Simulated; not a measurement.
# Fe4Si2O8, PBE +U: a self-consistent calculation at fixed positions

Program: an electronic-structure code (development build), plane waves with its own PAW datasets. The cell matches entry 9005826 of the Crystallography Open Database, at 0.976 times its volume per atom.

## Input

Lengths are in Å, energies in eV and positions fractional. Keys for the starting density, mixing and convergence are left out.

```yaml
crystal:
  lattice:
    - [0.0, 4.13555792, 4.13555792]
    - [4.13555792, 0.0, 4.13555792]
    - [4.13555792, 4.13555792, 0.0]
  atoms:
    - { symbol: Fe, position: [0.625, 0.625, 0.625], spin: 4.0 }
    - { symbol: Fe, position: [0.125, 0.625, 0.625], spin: -4.0 }
    - { symbol: Fe, position: [0.625, 0.625, 0.125], spin: 4.0 }
    - { symbol: Fe, position: [0.625, 0.125, 0.625], spin: -4.0 }
    - { symbol: Si, position: [0.0, 0.0, 0.0] }
    - { symbol: Si, position: [0.25, 0.25, 0.25] }
    - { symbol: O, position: [0.3654, 0.3654, 0.3654] }
    - { symbol: O, position: [0.3462, 0.8846, 0.8846] }
    - { symbol: O, position: [0.3654, 0.3654, 0.9038] }
    - { symbol: O, position: [0.8846, 0.3462, 0.8846] }
    - { symbol: O, position: [0.9038, 0.3654, 0.3654] }
    - { symbol: O, position: [0.8846, 0.8846, 0.8846] }
    - { symbol: O, position: [0.3654, 0.9038, 0.3654] }
    - { symbol: O, position: [0.8846, 0.8846, 0.3462] }
kpoints:
  mp_grid: { grid: [4, 4, 4], shift: [0.0, 0.0, 0.0] }
magnetization:
  spin_polarized: true
scf:
  occupations: { method: fermi_dirac, width: 0.0689 }
hamiltonian:
  pseudopotentials: { kind: paw }
  xc: pbe
  hubbard:
    projectors: all-electron-ortho-atomic
    sites: [{ species: Fe, l: d, u_eff: 3.51 }]
basis:
  ecutwfc: 420
```

## Result

- Free energy: -23732.9905 eV per cell, -1695.2136 eV per atom (its zero depends on the PAW datasets)
- Energy extrapolated to zero smearing: -23732.9905 eV per cell
- Valence electrons: 120
- k-points at the start of the run: 18
- Spin: collinear
- Total spin moment of the cell: about 0.0 μB

Electrons near each atom are the smooth valence density's integral over a sphere (radii in Å: Fe 1.40, Si 1.40, O 0.95). The spheres may overlap, only waves up to 11 Å⁻¹ are summed, and the values aren't ionic charges. The spin moments are the program's own, from other spheres that don't overlap.

| Atom | Electrons | Spin moment, μB |
|---|---|---|
| Fe 1 | 15.39 | 3.45 |
| Fe 2 | 15.39 | -3.45 |
| Fe 3 | 15.39 | 3.45 |
| Fe 4 | 15.39 | -3.45 |
| Si 5 | 6.79 | 0.00 |
| Si 6 | 6.79 | 0.00 |
| O 7 | 5.85 | -0.03 |
| O 8 | 5.85 | 0.03 |
| O 9 | 5.85 | -0.03 |
| O 10 | 5.85 | 0.03 |
| O 11 | 5.85 | 0.03 |
| O 12 | 5.85 | -0.03 |
| O 13 | 5.85 | 0.03 |
| O 14 | 5.85 | -0.03 |

Long-wave Fourier components of the smooth valence density, as its integral over the cell times exp(-iG·r), in electrons:

| h k l | d, Å | Re | Im |
|---|---|---|---|
| 0 0 1 | 4.775 | -14.3 | 14.3 |
| 0 1 0 | 4.775 | -14.3 | 14.3 |
| 1 0 0 | 4.775 | -14.3 | 14.3 |
| 1 1 1 | 4.775 | -14.3 | -14.3 |
| 0 1 -1 | 2.924 | 2.36 | 0.00 |
| 1 0 -1 | 2.924 | 2.36 | 0.00 |
| 1 1 2 | 2.924 | 2.34 | 0.00 |
| 1 -1 0 | 2.924 | 2.34 | 0.00 |
| 1 2 1 | 2.924 | 2.36 | 0.00 |
| 2 1 1 | 2.924 | 2.36 | 0.00 |
| 0 1 2 | 2.494 | 15.4 | 15.4 |
| 0 2 1 | 2.494 | 15.4 | 15.4 |
| 1 0 2 | 2.494 | 15.4 | 15.4 |
| 1 1 -1 | 2.494 | 15.4 | -15.4 |

This state isn't known to be the ground state.
